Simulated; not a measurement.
# Ni2Ta, a composed functional: a self-consistent calculation at fixed positions

Program: an electronic-structure code (development build), plane waves with its own PAW datasets. The cell matches entry 1522278 of the Crystallography Open Database, at 0.993 times its volume per atom.

## Input

Lengths are in Å, energies in eV and positions fractional. Keys for the starting density, mixing and convergence are left out.

```yaml
crystal:
  lattice:
    - [0.0, 3.152445, 0.0]
    - [3.152445, 0.0, 0.0]
    - [1.576223, 1.576223, -3.965497]
  atoms:
    - { symbol: Ni, position: [0.333, 0.333, 0.334] }
    - { symbol: Ni, position: [0.667, 0.667, 0.666] }
    - { symbol: Ta, position: [0.0, 0.0, 0.0] }
kpoints:
  mp_grid: { grid: [6, 6, 5], shift: [0.0, 0.0, 0.0] }
magnetization:
  spin_polarized: false
scf:
  occupations: { method: methfessel_paxton, width: 0.07 }
  lower_state_search: "off"
hamiltonian:
  pseudopotentials: { kind: paw }
  xc:
    exchange: { pbe: { weight: 1.0, kappa: 0.633, mu: 0.137 } }
    correlation: pbe
basis:
  ecutwfc: 420
```

## Result

- Free energy: -21420.1177 eV per cell, -7140.0392 eV per atom (its zero depends on the PAW datasets)
- Energy extrapolated to zero smearing: -21420.1179 eV per cell
- Valence electrons: 49
- k-points at the start of the run: 55
- Spin: not polarised

Electrons near each atom are the smooth valence density's integral over a sphere (radii in Å: Ni 1.38, Ta 1.40). The spheres may overlap, only waves up to 11 Å⁻¹ are summed, and the values aren't ionic charges.

| Atom | Electrons |
|---|---|
| Ni 1 | 18.03 |
| Ni 2 | 18.03 |
| Ta 3 | 11.36 |

Long-wave Fourier components of the smooth valence density, as its integral over the cell times exp(-iG·r), in electrons:

| h k l | d, Å | Re | Im |
|---|---|---|---|
| 0 0 1 | 3.966 | -6.74 | 0.00 |
| 0 1 0 | 2.929 | -7.09 | 0.00 |
| 0 1 1 | 2.929 | -7.09 | 0.00 |
| 1 0 0 | 2.929 | -7.09 | 0.00 |
| 1 0 1 | 2.929 | -7.09 | 0.00 |
| 1 1 1 | 2.229 | 26.9 | 0.00 |
| 1 -1 0 | 2.229 | 26.9 | 0.00 |
| 0 1 2 | 2.026 | 24.5 | 0.00 |
| 0 1 -1 | 2.026 | 24.5 | 0.00 |
| 1 0 2 | 2.026 | 24.5 | 0.00 |
| 1 0 -1 | 2.026 | 24.5 | 0.00 |
| 0 0 2 | 1.983 | -6.93 | 0.00 |
| 1 1 2 | 1.943 | -6.96 | 0.00 |
| 1 -1 1 | 1.943 | -6.96 | 0.00 |

This state isn't known to be the ground state.
